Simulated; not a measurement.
# NbF6Rb2, PBE: a self-consistent calculation at fixed positions

Program: an electronic-structure code (development build), plane waves with its own PAW datasets. The cell is a slab in vacuum. It was generated, and needn't be a real material.

## Input

Lengths are in Å, energies in eV and positions fractional. Keys for the starting density, mixing and convergence are left out.

```yaml
crystal:
  lattice:
    - [10.255108, 0.0, 0.0]
    - [0.177679, -4.706073, 0.0]
    - [0.0, 0.0, 12.592531]
  atoms:
    - { symbol: Nb, position: [0.405662, 0.024698, 0.204285] }
    - { symbol: F, position: [0.292265, 0.207235, 0.061466] }
    - { symbol: F, position: [0.539171, 0.213512, 0.169708] }
    - { symbol: F, position: [0.811492, 0.155846, 0.048854] }
    - { symbol: F, position: [0.968233, 0.816533, 0.048178] }
    - { symbol: F, position: [0.46219, 0.805178, 0.080883] }
    - { symbol: F, position: [0.236721, 0.768841, 0.18511] }
    - { symbol: Rb, position: [0.725289, 0.680833, 0.197544] }
    - { symbol: Rb, position: [0.058313, 0.368908, 0.175317] }
kpoints:
  mp_grid: { grid: [2, 4, 1], shift: [0.0, 0.0, 0.0] }
magnetization:
  spin_polarized: false
scf:
  occupations: { method: fermi_dirac }
  lower_state_search: "off"
hamiltonian:
  pseudopotentials: { kind: paw }
  xc: pbe
basis:
  ecutwfc: 420
```

## Result

- Free energy: -15935.6173 eV per cell, -1770.6241 eV per atom (its zero depends on the PAW datasets)
- Energy extrapolated to zero smearing: -15935.4331 eV per cell
- Valence electrons: 73
- k-points at the start of the run: 6
- Spin: not polarised

Electrons near each atom are the smooth valence density's integral over a sphere (radii in Å: Nb 1.40, F 0.96, Rb 1.40). The spheres may overlap, only waves up to 11 Å⁻¹ are summed, and the values aren't ionic charges.

| Atom | Electrons |
|---|---|
| Nb 1 | 11.83 |
| F 2 | 6.57 |
| F 3 | 6.82 |
| F 4 | 6.51 |
| F 5 | 6.51 |
| F 6 | 6.65 |
| F 7 | 6.64 |
| Rb 8 | 7.43 |
| Rb 9 | 7.45 |

Long-wave Fourier components of the smooth valence density, as its integral over the cell times exp(-iG·r), in electrons:

| h k l | d, Å | Re | Im |
|---|---|---|---|
| 0 0 1 | 12.592 | 42.5 | -49.4 |
| 1 0 0 | 10.248 | -8.63 | -7.33 |
| 1 0 1 | 7.948 | -8.33 | 7.47 |
| 1 0 -1 | 7.948 | 6.06 | -12.7 |
| 0 0 2 | 6.296 | -7.20 | -44.7 |
| 1 0 2 | 5.365 | 3.99 | 11.7 |
| 1 0 -2 | 5.365 | 15.7 | -1.11 |
| 2 0 0 | 5.124 | 3.05 | 12.0 |
| 2 0 1 | 4.746 | 6.25 | 8.43 |
| 2 0 -1 | 4.746 | -1.50 | 12.6 |
| 0 1 0 | 4.706 | 14.7 | 0.34 |
| 0 1 1 | 4.408 | 11.4 | -9.03 |
| 0 1 -1 | 4.408 | 9.00 | 6.84 |
| 1 1 0 | 4.339 | -11.1 | -2.44 |

This state isn't known to be the ground state.
